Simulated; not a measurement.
# YKSe2, r2SCAN: a self-consistent calculation at fixed positions

Program: an electronic-structure code (development build), plane waves with its own PAW datasets. The cell is a known structure type with other elements put in, then strained and with its atoms displaced. It was generated, and needn't be a real material.

## Input

Lengths are in Å, energies in eV and positions fractional. Keys for the starting density, mixing and convergence are left out.

```yaml
crystal:
  lattice:
    - [4.178549, 0.076114, 0.01099]
    - [-2.023358, 3.512403, 0.042116]
    - [-0.024009, -2.267248, 7.339693]
  atoms:
    - { symbol: "Y", position: [0.559028, 0.069782, 0.508375] }
    - { symbol: K, position: [0.935976, 0.84508, 0.954412] }
    - { symbol: Se, position: [0.26784, 0.42344, 0.728417] }
    - { symbol: Se, position: [0.802299, 0.616644, 0.345797] }
kpoints:
  mp_grid: { grid: [5, 5, 3], shift: [0.5, 0.5, 0.0] }
magnetization:
  spin_polarized: false
scf:
  occupations: { method: fermi_dirac }
  lower_state_search: "off"
hamiltonian:
  pseudopotentials: { kind: paw }
  xc: r2scan
basis:
  ecutwfc: 500
```

## Result

- Free energy: -16365.3207 eV per cell, -4091.3302 eV per atom (its zero depends on the PAW datasets)
- Energy extrapolated to zero smearing: -16365.3207 eV per cell
- Valence electrons: 52
- k-points at the start of the run: 38
- Spin: not polarised

Electrons near each atom are the smooth valence density's integral over a sphere (radii in Å: Y 1.40, K 1.40, Se 1.40). The spheres may overlap, only waves up to 11 Å⁻¹ are summed, and the values aren't ionic charges.

| Atom | Electrons |
|---|---|
| Y 1 | 8.98 |
| K 2 | 7.92 |
| Se 3 | 15.29 |
| Se 4 | 15.31 |

Long-wave Fourier components of the smooth valence density, as its integral over the cell times exp(-iG·r), in electrons:

| h k l | d, Å | Re | Im |
|---|---|---|---|
| 0 0 1 | 7.369 | -12.3 | 5.26 |
| 0 0 2 | 3.685 | -5.03 | 10.8 |
| 1 0 0 | 3.620 | 2.10 | 3.99 |
| 1 -1 0 | 3.503 | 10.3 | -4.59 |
| 0 1 -1 | 3.488 | -6.86 | 5.34 |
| 1 0 -1 | 3.455 | -11.8 | -1.55 |
| 0 1 0 | 3.405 | -10.8 | 4.53 |
| 1 -1 1 | 3.365 | -10.9 | 6.07 |
| 1 0 1 | 3.076 | 26.8 | -7.70 |
| 1 -1 -1 | 2.996 | 22.5 | -1.21 |
| 0 1 -2 | 2.950 | 29.8 | 7.51 |
| 0 1 1 | 2.804 | 13.4 | 0.74 |
| 1 0 -2 | 2.794 | 11.9 | 3.50 |
| 1 -1 2 | 2.752 | 4.03 | -2.46 |

This state isn't known to be the ground state.
